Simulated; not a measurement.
# Cu2Be4, r2SCAN: a self-consistent calculation at fixed positions

Program: an electronic-structure code (development build), plane waves with its own PAW datasets. The cell is a known structure type with other elements put in, at an estimated volume. It was generated, and needn't be a real material.

## Input

Lengths are in Å, energies in eV and positions fractional. Keys for the starting density, mixing and convergence are left out.

```yaml
crystal:
  lattice:
    - [0.0, 2.955714, 2.955714]
    - [2.955714, 0.0, 2.955714]
    - [2.955714, 2.955714, 0.0]
  atoms:
    - { symbol: Cu, position: [0.0, 0.0, 0.0] }
    - { symbol: Cu, position: [0.25, 0.25, 0.25] }
    - { symbol: Be, position: [0.625, 0.625, 0.625] }
    - { symbol: Be, position: [0.125, 0.625, 0.625] }
    - { symbol: Be, position: [0.625, 0.625, 0.125] }
    - { symbol: Be, position: [0.625, 0.125, 0.625] }
kpoints:
  mp_grid: { grid: [5, 5, 5], shift: [0.0, 0.0, 0.0] }
magnetization:
  spin_polarized: false
scf:
  occupations: { method: fermi_dirac }
  lower_state_search: "off"
hamiltonian:
  pseudopotentials: { kind: paw }
  xc: r2scan
basis:
  ecutwfc: 500
```

## Result

- Free energy: -13636.6613 eV per cell, -2272.7769 eV per atom (its zero depends on the PAW datasets)
- Energy extrapolated to zero smearing: -13636.6381 eV per cell
- Valence electrons: 46
- k-points at the start of the run: 10
- Spin: not polarised

Electrons near each atom are the smooth valence density's integral over a sphere (radii in Å: Cu 1.40, Be 1.31). The spheres may overlap, only waves up to 11 Å⁻¹ are summed, and the values aren't ionic charges.

| Atom | Electrons |
|---|---|
| Cu 1 | 19.15 |
| Cu 2 | 19.15 |
| Be 3 | 2.59 |
| Be 4 | 2.59 |
| Be 5 | 2.59 |
| Be 6 | 2.59 |

Long-wave Fourier components of the smooth valence density, as its integral over the cell times exp(-iG·r), in electrons:

| h k l | d, Å | Re | Im |
|---|---|---|---|
| 0 0 1 | 3.413 | 14.2 | -14.2 |
| 0 1 0 | 3.413 | 14.2 | -14.2 |
| 1 0 0 | 3.413 | 14.2 | -14.2 |
| 1 1 1 | 3.413 | 14.2 | 14.2 |
| 0 1 -1 | 2.090 | 23.5 | 0.00 |
| 1 0 -1 | 2.090 | 23.5 | 0.00 |
| 1 1 2 | 2.090 | 23.5 | 0.00 |
| 1 2 1 | 2.090 | 23.5 | 0.00 |
| 1 -1 0 | 2.090 | 23.5 | 0.00 |
| 2 1 1 | 2.090 | 23.5 | 0.00 |
| 0 1 2 | 1.782 | 10.2 | 10.2 |
| 0 2 1 | 1.782 | 10.2 | 10.2 |
| 1 0 2 | 1.782 | 10.2 | 10.2 |
| 1 1 -1 | 1.782 | 10.2 | -10.2 |

This state isn't known to be the ground state.
